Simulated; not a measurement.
# CuI4N, revPBE +U with spin-orbit coupling: a self-consistent calculation at fixed positions

Program: an electronic-structure code (development build), plane waves with its own PAW datasets. The cell is a known structure type with other elements put in, then strained and with its atoms displaced. It was generated, and needn't be a real material.

## Input

Lengths are in Å, energies in eV and positions fractional. Keys for the starting density, mixing and convergence are left out.

```yaml
crystal:
  lattice:
    - [9.159657, -0.16422, 0.108067]
    - [-0.145092, 9.201839, -0.167424]
    - [0.039767, -0.088952, 4.442979]
  atoms:
    - { symbol: Cu, position: [0.996024, 0.998375, 0.012269], spin: 1, spin_axis: [0.99977, -0.01792, 0.0118] }
    - { symbol: I, position: [0.071497, 0.269492, 0.070514] }
    - { symbol: I, position: [0.74521, 0.070627, 0.057323] }
    - { symbol: I, position: [0.268163, 0.938756, 0.054408] }
    - { symbol: "N", position: [0.01679, 0.009847, 0.606273] }
    - { symbol: I, position: [0.936274, 0.74011, 0.045959] }
kpoints:
  mp_grid: { grid: [2, 2, 4], shift: [0.0, 0.5, 0.5] }
magnetization:
  noncollinear: true
  spin_orbit: true
scf:
  occupations: { method: fermi_dirac, width: 0.1395 }
hamiltonian:
  pseudopotentials: { kind: paw_fr }
  xc: revpbe
  hubbard:
    projectors: all-electron-ortho-atomic
    sites: [{ species: Cu, l: d, u_eff: 5.22 }]
basis:
  ecutwfc: 420
```

## Result

- Free energy: -37098.1059 eV per cell, -6183.0176 eV per atom (its zero depends on the PAW datasets)
- Energy extrapolated to zero smearing: -37097.8895 eV per cell
- Valence electrons: 92
- k-points at the start of the run: 16
- Spin: spinor wavefunctions
- Total spin moment of the cell: about (0.7, -1.8, 2.2) μB

Electrons near each atom are the smooth valence density's integral over a sphere (radii in Å: Cu 1.40, I 1.40, N 1.02). The spheres may overlap, only waves up to 11 Å⁻¹ are summed, and the values aren't ionic charges. The spin moments are the program's own, under a smooth weight round each atom that overlaps its neighbours', so an atom can show some of a neighbour's spin and they needn't add up to the total.

| Atom | Electrons | Spin moment (x, y, z), μB |
|---|---|---|
| Cu 1 | 19.22 | 0.08, -0.20, 0.25 |
| I 2 | 15.00 | 0.02, -0.05, 0.07 |
| I 3 | 15.04 | 0.01, -0.05, 0.06 |
| I 4 | 15.00 | 0.04, -0.06, 0.07 |
| N 5 | 4.34 | 0.43, -1.05, 1.34 |
| I 6 | 15.04 | 0.02, -0.07, 0.07 |

Eigenvalues of the Hubbard occupation matrices (spin and orbital together):

- Cu 1 3d: 0.88 0.90 0.92 0.95 0.98 0.98 1.00 1.00 1.00 1.00

Long-wave Fourier components of the smooth valence density, as its integral over the cell times exp(-iG·r), in electrons:

| h k l | d, Å | Re | Im |
|---|---|---|---|
| 0 1 0 | 9.193 | 49.3 | -0.87 |
| 1 0 0 | 9.155 | 49.7 | -0.66 |
| 1 -1 0 | 6.597 | 18.1 | 0.29 |
| 1 1 0 | 6.382 | 17.5 | -0.05 |
| 0 2 0 | 4.596 | 12.5 | 0.35 |
| 2 0 0 | 4.577 | 11.9 | 1.33 |
| 0 0 1 | 4.440 | 61.9 | -16.9 |
| 1 -2 0 | 4.163 | -24.1 | -1.07 |
| 2 -1 0 | 4.153 | 16.0 | 0.90 |
| 0 1 -1 | 4.058 | 34.2 | 6.30 |
| 1 2 0 | 4.054 | 16.5 | -0.13 |
| 2 1 0 | 4.044 | -24.0 | 4.22 |
| 1 0 1 | 4.026 | 31.9 | -5.76 |
| 1 0 -1 | 3.964 | 32.5 | 6.71 |

This state isn't known to be the ground state.
